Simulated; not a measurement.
# H6Cl2O4, PBE: a self-consistent calculation at fixed positions

Program: an electronic-structure code (development build), plane waves with its own PAW datasets. The cell is a known structure type with other elements put in, then strained and with its atoms displaced. It was generated, and needn't be a real material.

## Input

Lengths are in Å, energies in eV and positions fractional. Keys for the starting density, mixing and convergence are left out.

```yaml
crystal:
  lattice:
    - [5.676557, -0.015271, 0.055384]
    - [-0.009207, 3.326258, -0.02276]
    - [-2.073384, -0.032604, 5.813038]
  atoms:
    - { symbol: H, position: [0.300097, 0.253784, 0.125858] }
    - { symbol: H, position: [0.695903, 0.746914, 0.875727] }
    - { symbol: Cl, position: [0.233124, 0.742943, 0.431793] }
    - { symbol: Cl, position: [0.760404, 0.227491, 0.580654] }
    - { symbol: O, position: [0.093534, 0.759135, 0.910733] }
    - { symbol: O, position: [0.894249, 0.238881, 0.087553] }
    - { symbol: H, position: [0.124382, 0.748831, 0.783408] }
    - { symbol: H, position: [0.874269, 0.251209, 0.217305] }
    - { symbol: O, position: [0.562273, 0.75602, 0.167289] }
    - { symbol: O, position: [0.45242, 0.245767, 0.841396] }
    - { symbol: H, position: [0.682863, 0.74495, 0.31175] }
    - { symbol: H, position: [0.329635, 0.259342, 0.705535] }
kpoints:
  mp_grid: { grid: [4, 5, 3], shift: [0.5, 0.5, 0.0] }
magnetization:
  spin_polarized: false
scf:
  occupations: { method: fermi_dirac, width: 0.0461 }
  lower_state_search: "off"
hamiltonian:
  pseudopotentials: { kind: paw }
  xc: pbe
basis:
  ecutwfc: 420
```

## Result

- Free energy: -4507.1113 eV per cell, -375.5926 eV per atom (its zero depends on the PAW datasets)
- Energy extrapolated to zero smearing: -4507.0714 eV per cell
- Valence electrons: 44
- k-points at the start of the run: 30
- Spin: not polarised

Electrons near each atom are the smooth valence density's integral over a sphere (radii in Å: H 0.66, Cl 1.28, O 0.95). The spheres may overlap, only waves up to 11 Å⁻¹ are summed, and the values aren't ionic charges.

| Atom | Electrons |
|---|---|
| H 1 | 0.27 |
| H 2 | 0.27 |
| Cl 3 | 6.00 |
| Cl 4 | 5.98 |
| O 5 | 5.65 |
| O 6 | 5.66 |
| H 7 | 1.39 |
| H 8 | 1.44 |
| O 9 | 5.59 |
| O 10 | 5.63 |
| H 11 | 1.17 |
| H 12 | 1.26 |

Long-wave Fourier components of the smooth valence density, as its integral over the cell times exp(-iG·r), in electrons:

| h k l | d, Å | Re | Im |
|---|---|---|---|
| 0 0 1 | 5.833 | 5.83 | 0.31 |
| 1 0 0 | 5.365 | -0.55 | 0.84 |
| 1 0 -1 | 4.809 | -1.52 | 0.53 |
| 1 0 1 | 3.429 | 4.52 | 0.52 |
| 0 1 0 | 3.326 | 1.19 | 0.06 |
| 1 0 -2 | 3.008 | -4.75 | -0.46 |
| 0 0 2 | 2.916 | 2.18 | 0.04 |
| 0 1 -1 | 2.906 | -4.84 | -0.62 |
| 0 1 1 | 2.873 | 5.44 | -0.23 |
| 1 -1 0 | 2.839 | -7.29 | 0.18 |
| 1 1 0 | 2.815 | 7.62 | 1.15 |
| 2 0 -1 | 2.811 | 11.2 | -0.24 |
| 1 1 -1 | 2.739 | 8.31 | -0.63 |
| 1 -1 -1 | 2.732 | -8.01 | -0.34 |

This state isn't known to be the ground state.
